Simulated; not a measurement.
# As2Ge2, PBE: a self-consistent calculation at fixed positions

Program: an electronic-structure code (development build), plane waves with its own PAW datasets. The cell is a slab in vacuum. It was generated, and needn't be a real material.

## Input

Lengths are in Å, energies in eV and positions fractional. Keys for the starting density, mixing and convergence are left out.

```yaml
crystal:
  lattice:
    - [5.151104, 0.0, 0.0]
    - [0.097741, 4.125789, 0.0]
    - [0.0, 0.0, 19.36350571]
  atoms:
    - { symbol: As, position: [0.2154, 0.351245, 0.4389701] }
    - { symbol: As, position: [0.709191, 0.811966, 0.53930894] }
    - { symbol: Ge, position: [0.704423, 0.269983, 0.45865456] }
    - { symbol: Ge, position: [0.223115, 0.734016, 0.5610299] }
kpoints:
  mp_grid: { grid: [4, 4, 1], shift: [0.0, 0.5, 0.0] }
magnetization:
  spin_polarized: false
scf:
  occupations: { method: fermi_dirac }
  lower_state_search: "off"
hamiltonian:
  pseudopotentials: { kind: paw }
  xc: pbe
efield:
  axis: 3
  dipole_correction: true
basis:
  ecutwfc: 420
```

## Result

- Free energy: -18299.9903 eV per cell, -4574.9976 eV per atom (its zero depends on the PAW datasets)
- Energy extrapolated to zero smearing: -18299.9493 eV per cell
- Valence electrons: 58
- k-points at the start of the run: 8
- Spin: not polarised

Electrons near each atom are the smooth valence density's integral over a sphere (radii in Å: As 1.40, Ge 1.40). The spheres may overlap, only waves up to 11 Å⁻¹ are summed, and the values aren't ionic charges.

| Atom | Electrons |
|---|---|
| As 1 | 13.78 |
| As 2 | 14.00 |
| Ge 3 | 12.78 |
| Ge 4 | 12.54 |

Long-wave Fourier components of the smooth valence density, as its integral over the cell times exp(-iG·r), in electrons:

| h k l | d, Å | Re | Im |
|---|---|---|---|
| 0 0 1 | 19.363 | -54.3 | -0.32 |
| 0 0 2 | 9.682 | 44.1 | 0.53 |
| 0 0 3 | 6.455 | -29.7 | -0.58 |
| 1 0 0 | 5.150 | -1.83 | -0.42 |
| 1 0 1 | 4.977 | 1.56 | -0.79 |
| 1 0 -1 | 4.977 | 2.35 | -0.36 |
| 0 0 4 | 4.841 | 13.9 | 0.47 |
| 1 0 2 | 4.546 | -1.58 | 3.63 |
| 1 0 -2 | 4.546 | -2.95 | 2.88 |
| 0 1 0 | 4.126 | -5.08 | 1.49 |
| 0 1 1 | 4.035 | -8.62 | 2.27 |
| 0 1 -1 | 4.035 | 17.7 | -5.05 |
| 1 0 3 | 4.025 | 1.82 | -7.24 |
| 1 0 -3 | 4.025 | 3.45 | -6.35 |

This state isn't known to be the ground state.
